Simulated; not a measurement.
# AgCrSe2, r2SCAN: a self-consistent calculation at fixed positions

Program: an electronic-structure code (development build), plane waves with its own PAW datasets. The cell is strained, with displaced atoms. It was generated, and needn't be a real material.

## Input

Lengths are in Å, energies in eV and positions fractional. Keys for the starting density, mixing and convergence are left out.

```yaml
crystal:
  lattice:
    - [1.871513, 3.225911, 0.001707]
    - [-1.866738, 3.223154, -0.010979]
    - [0.02279, -2.159977, 7.195662]
  atoms:
    - { symbol: Ag, position: [0.124497, 0.174597, 0.443967] }
    - { symbol: Cr, position: [0.00353, 0.007807, 0.994589] }
    - { symbol: Se, position: [0.257179, 0.255911, 0.797388] }
    - { symbol: Se, position: [0.716077, 0.750789, 0.191232] }
kpoints:
  mp_grid: { grid: [6, 6, 3], shift: [0.0, 0.5, 0.5] }
magnetization:
  spin_polarized: false
scf:
  occupations: { method: fermi_dirac }
  lower_state_search: "off"
hamiltonian:
  pseudopotentials: { kind: paw }
  xc: r2scan
basis:
  ecutwfc: 500
```

## Result

- Free energy: -21942.9085 eV per cell, -5485.7271 eV per atom (its zero depends on the PAW datasets)
- Energy extrapolated to zero smearing: -21942.7938 eV per cell
- Valence electrons: 65
- k-points at the start of the run: 54
- Spin: not polarised

Electrons near each atom are the smooth valence density's integral over a sphere (radii in Å: Ag 1.40, Cr 1.40, Se 1.40). The spheres may overlap, only waves up to 11 Å⁻¹ are summed, and the values aren't ionic charges.

| Atom | Electrons |
|---|---|
| Ag 1 | 17.94 |
| Cr 2 | 13.18 |
| Se 3 | 15.10 |
| Se 4 | 15.14 |

Long-wave Fourier components of the smooth valence density, as its integral over the cell times exp(-iG·r), in electrons:

| h k l | d, Å | Re | Im |
|---|---|---|---|
| 0 0 1 | 7.192 | 6.09 | -5.22 |
| 0 0 2 | 3.596 | 2.15 | 8.49 |
| 1 0 0 | 3.203 | 16.2 | -9.77 |
| 0 1 0 | 3.193 | 15.4 | -12.2 |
| 1 1 -1 | 3.190 | 13.5 | 9.25 |
| 0 1 -1 | 3.102 | -13.2 | 13.2 |
| 1 0 -1 | 3.096 | -17.7 | 10.1 |
| 1 1 0 | 3.087 | -16.3 | -14.4 |
| 1 0 1 | 2.781 | 16.3 | 7.28 |
| 1 1 -2 | 2.771 | 16.5 | -7.71 |
| 0 1 1 | 2.764 | 19.4 | 8.21 |
| 0 1 -2 | 2.596 | -6.08 | -10.9 |
| 1 0 -2 | 2.584 | -0.74 | -12.1 |
| 1 1 1 | 2.579 | -1.10 | 9.99 |

This state isn't known to be the ground state.
